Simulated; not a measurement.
# BaOsY2O5, a composed functional: a self-consistent calculation at fixed positions

Program: an electronic-structure code (development build), plane waves with its own PAW datasets. The cell is a crystal's, with a point defect. It was generated, and needn't be a real material.

## Input

Lengths are in Å, energies in eV and positions fractional. Keys for the starting density, mixing and convergence are left out.

```yaml
crystal:
  lattice:
    - [0.108109, 5.791551, -0.112189]
    - [3.803414, 0.070549, -0.03515]
    - [2.008644, 3.041196, -5.852382]
  atoms:
    - { symbol: Ba, position: [0.01869, 0.008387, 0.007402] }
    - { symbol: Os, position: [0.482945, 0.467991, 0.97413] }
    - { symbol: "Y", position: [0.732076, 0.214919, 0.567791] }
    - { symbol: "Y", position: [0.269037, 0.776999, 0.406597] }
    - { symbol: O, position: [0.103054, 0.310844, 0.299405] }
    - { symbol: O, position: [0.588075, 0.352664, 0.342508] }
    - { symbol: O, position: [0.902736, 0.632738, 0.708525] }
    - { symbol: O, position: [0.395572, 0.651629, 0.690963] }
    - { symbol: O, position: [0.499659, 0.955345, 0.978301] }
kpoints:
  mp_grid: { grid: [4, 5, 3], shift: [0.5, 0.0, 0.5] }
magnetization:
  spin_polarized: false
scf:
  occupations: { method: fermi_dirac }
  lower_state_search: "off"
hamiltonian:
  pseudopotentials: { kind: paw }
  xc: { exchange: r2scan, correlation: pbe }
basis:
  ecutwfc: 500
```

## Result

- Free energy: -27930.1538 eV per cell, -3103.3504 eV per atom (its zero depends on the PAW datasets)
- Energy extrapolated to zero smearing: -27930.1062 eV per cell
- Valence electrons: 78
- k-points at the start of the run: 30
- Spin: not polarised

Electrons near each atom are the smooth valence density's integral over a sphere (radii in Å: Ba 1.40, Os 1.40, Y 1.40, O 0.95). The spheres may overlap, only waves up to 11 Å⁻¹ are summed, and the values aren't ionic charges.

| Atom | Electrons |
|---|---|
| Ba 1 | 7.41 |
| Os 2 | 15.33 |
| Y 3 | 9.30 |
| Y 4 | 9.03 |
| O 5 | 5.81 |
| O 6 | 5.73 |
| O 7 | 5.73 |
| O 8 | 5.69 |
| O 9 | 5.97 |

Long-wave Fourier components of the smooth valence density, as its integral over the cell times exp(-iG·r), in electrons:

| h k l | d, Å | Re | Im |
|---|---|---|---|
| 0 0 1 | 5.775 | 2.74 | 2.07 |
| 1 0 1 | 5.253 | -16.6 | -5.98 |
| 1 0 0 | 5.096 | -14.0 | -2.75 |
| 0 1 1 | 3.629 | -8.06 | -2.26 |
| 0 1 0 | 3.592 | -9.83 | -1.90 |
| 1 0 2 | 3.263 | -4.01 | -4.66 |
| 1 1 1 | 3.232 | -5.43 | 0.48 |
| 1 0 -1 | 3.151 | -1.97 | 0.04 |
| 1 -1 0 | 3.125 | -1.64 | 0.32 |
| 2 0 1 | 2.893 | 7.42 | 4.25 |
| 0 0 2 | 2.887 | 8.56 | 5.97 |
| 1 1 2 | 2.864 | 15.4 | 5.66 |
| 1 1 0 | 2.778 | 16.3 | 0.17 |
| 1 -1 1 | 2.755 | 15.0 | -0.21 |

This state isn't known to be the ground state.
